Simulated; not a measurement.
# Eu2Rb2B4, PBE: a self-consistent calculation at fixed positions

Program: an electronic-structure code (development build), plane waves with its own PAW datasets. The cell is a known structure type with other elements put in, at an estimated volume. It was generated, and needn't be a real material.

## Input

Lengths are in Å, energies in eV and positions fractional. Keys for the starting density, mixing and convergence are left out.

```yaml
crystal:
  lattice:
    - [1.78546033, 1.03083904, 6.50803475]
    - [-1.78546134, 3.09251611, 0.0]
    - [5.356383, -1.03083904, -6.50803475]
  atoms:
    - { symbol: Eu, position: [0.0, 0.5, 0.5], spin: 7.0 }
    - { symbol: Eu, position: [0.5, 0.5, 0.0], spin: -7.0 }
    - { symbol: Rb, position: [0.0, 0.0, 0.0] }
    - { symbol: Rb, position: [0.5, 0.0, 0.5] }
    - { symbol: B, position: [0.44, 0.78, 0.78] }
    - { symbol: B, position: [0.94, 0.78, 0.28] }
    - { symbol: B, position: [0.06, 0.22, 0.72] }
    - { symbol: B, position: [0.56, 0.22, 0.22] }
kpoints:
  mp_grid: { grid: [4, 6, 3], shift: [0.5, 0.0, 0.0] }
magnetization:
  spin_polarized: true
scf:
  occupations: { method: cold, width: 0.0311 }
hamiltonian:
  pseudopotentials: { kind: paw }
  xc: pbe
basis:
  ecutwfc: 420
```

## Result

- Free energy: -24678.1468 eV per cell, -3084.7683 eV per atom (its zero depends on the PAW datasets)
- Energy extrapolated to zero smearing: -24678.1469 eV per cell
- Valence electrons: 64
- k-points at the start of the run: 36 (the crystal's symmetry wasn't imposed)
- Spin: collinear
- Total spin moment of the cell: about 0.0 μB

Electrons near each atom are the smooth valence density's integral over a sphere (radii in Å: Eu 1.40, Rb 1.40, B 1.15). The spheres may overlap, only waves up to 11 Å⁻¹ are summed, and the values aren't ionic charges. The spin moments are the program's own, from other spheres that don't overlap.

| Atom | Electrons | Spin moment, μB |
|---|---|---|
| Eu 1 | 15.47 | 6.13 |
| Eu 2 | 15.47 | -6.13 |
| Rb 3 | 7.56 | 0.01 |
| Rb 4 | 7.56 | -0.01 |
| B 5 | 2.66 | -0.05 |
| B 6 | 2.66 | 0.05 |
| B 7 | 2.66 | 0.05 |
| B 8 | 2.66 | -0.05 |

Long-wave Fourier components of the smooth valence density, as its integral over the cell times exp(-iG·r), in electrons:

| h k l | d, Å | Re | Im |
|---|---|---|---|
| 1 0 -1 | 6.508 | -20.5 | 0.00 |
| 2 0 -2 | 3.254 | 27.1 | 0.00 |
| 0 1 0 | 3.054 | -9.79 | 0.00 |
| 0 1 -2 | 3.054 | -9.79 | 0.00 |
| 1 0 1 | 3.054 | -9.80 | 0.00 |
| 1 1 -1 | 2.948 | 22.1 | 0.00 |
| 1 -1 1 | 2.948 | 22.1 | 0.00 |
| 0 0 2 | 2.948 | 22.1 | 0.00 |
| 1 -1 -1 | 2.612 | 26.7 | 0.00 |
| 1 1 -3 | 2.612 | 26.7 | 0.00 |
| 2 0 0 | 2.612 | 26.6 | 0.00 |
| 2 1 -2 | 2.424 | -6.74 | 0.00 |
| 2 -1 0 | 2.424 | -6.74 | 0.00 |
| 1 0 -3 | 2.424 | -6.73 | 0.00 |

This state isn't known to be the ground state.
